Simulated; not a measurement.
# Li4Pt2Cl8, PBE: a self-consistent calculation at fixed positions

Program: an electronic-structure code (development build), plane waves with its own PAW datasets. The cell is a known structure type with other elements put in, then strained and with its atoms displaced. It was generated, and needn't be a real material.

## Input

Lengths are in Å, energies in eV and positions fractional. Keys for the starting density, mixing and convergence are left out.

```yaml
crystal:
  lattice:
    - [-7.59632, 0.141792, 0.167145]
    - [3.433493, -3.997644, 4.806875]
    - [-3.66183, 4.000047, 4.961619]
  atoms:
    - { symbol: Li, position: [0.750841, 0.84365, 0.805336] }
    - { symbol: Li, position: [0.249845, 0.195715, 0.187777] }
    - { symbol: Li, position: [0.978947, 0.482661, 0.507479] }
    - { symbol: Li, position: [0.53552, 0.539477, 0.487528] }
    - { symbol: Pt, position: [0.510604, 0.007557, 0.503716] }
    - { symbol: Pt, position: [0.010646, 0.471776, 0.00986] }
    - { symbol: Cl, position: [0.031652, 0.266896, 0.748951] }
    - { symbol: Cl, position: [0.518657, 0.804484, 0.223884] }
    - { symbol: Cl, position: [0.00508, 0.751128, 0.23877] }
    - { symbol: Cl, position: [0.493293, 0.240993, 0.71178] }
    - { symbol: Cl, position: [0.001013, 0.275111, 0.216865] }
    - { symbol: Cl, position: [0.462918, 0.211924, 0.270243] }
    - { symbol: Cl, position: [0.021124, 0.724684, 0.724026] }
    - { symbol: Cl, position: [0.501117, 0.749925, 0.71734] }
kpoints:
  mp_grid: { grid: [3, 3, 3], shift: [0.0, 0.0, 0.0] }
magnetization:
  spin_polarized: false
scf:
  occupations: { method: tetrahedron }
  lower_state_search: "off"
hamiltonian:
  pseudopotentials: { kind: paw }
  xc: pbe
basis:
  ecutwfc: 420
```

## Result

- Free energy: -34513.2601 eV per cell, -2465.2329 eV per atom (its zero depends on the PAW datasets)
- Valence electrons: 104
- k-points at the start of the run: 14
- Spin: not polarised

Electrons near each atom are the smooth valence density's integral over a sphere (radii in Å: Li 1.40, Pt 1.40, Cl 1.28). The spheres may overlap, only waves up to 11 Å⁻¹ are summed, and the values aren't ionic charges.

| Atom | Electrons |
|---|---|
| Li 1 | 2.91 |
| Li 2 | 3.34 |
| Li 3 | 2.68 |
| Li 4 | 2.78 |
| Pt 5 | 16.99 |
| Pt 6 | 17.05 |
| Cl 7 | 6.28 |
| Cl 8 | 6.24 |
| Cl 9 | 6.20 |
| Cl 10 | 6.40 |
| Cl 11 | 6.51 |
| Cl 12 | 6.26 |
| Cl 13 | 6.21 |
| Cl 14 | 6.31 |

Long-wave Fourier components of the smooth valence density, as its integral over the cell times exp(-iG·r), in electrons:

| h k l | d, Å | Re | Im |
|---|---|---|---|
| 0 1 0 | 6.126 | -1.09 | -3.48 |
| 1 0 1 | 6.125 | 30.9 | -3.62 |
| 0 0 1 | 6.122 | -4.90 | -0.79 |
| 1 -1 0 | 5.862 | -29.8 | 4.45 |
| 1 0 0 | 5.586 | 0.00 | -2.11 |
| 1 -1 1 | 5.340 | -0.55 | 8.11 |
| 0 1 1 | 4.881 | -27.3 | -3.89 |
| 0 1 -1 | 3.932 | -17.7 | -0.73 |
| 2 -1 1 | 3.792 | -24.4 | 6.14 |
| 1 1 1 | 3.739 | -2.89 | -0.91 |
| 1 0 2 | 3.660 | -3.27 | 1.70 |
| 1 -1 -1 | 3.615 | 3.58 | 4.67 |
| 1 -2 0 | 3.548 | 1.95 | -3.89 |
| 1 1 0 | 3.365 | -33.1 | -0.61 |

This state isn't known to be the ground state.
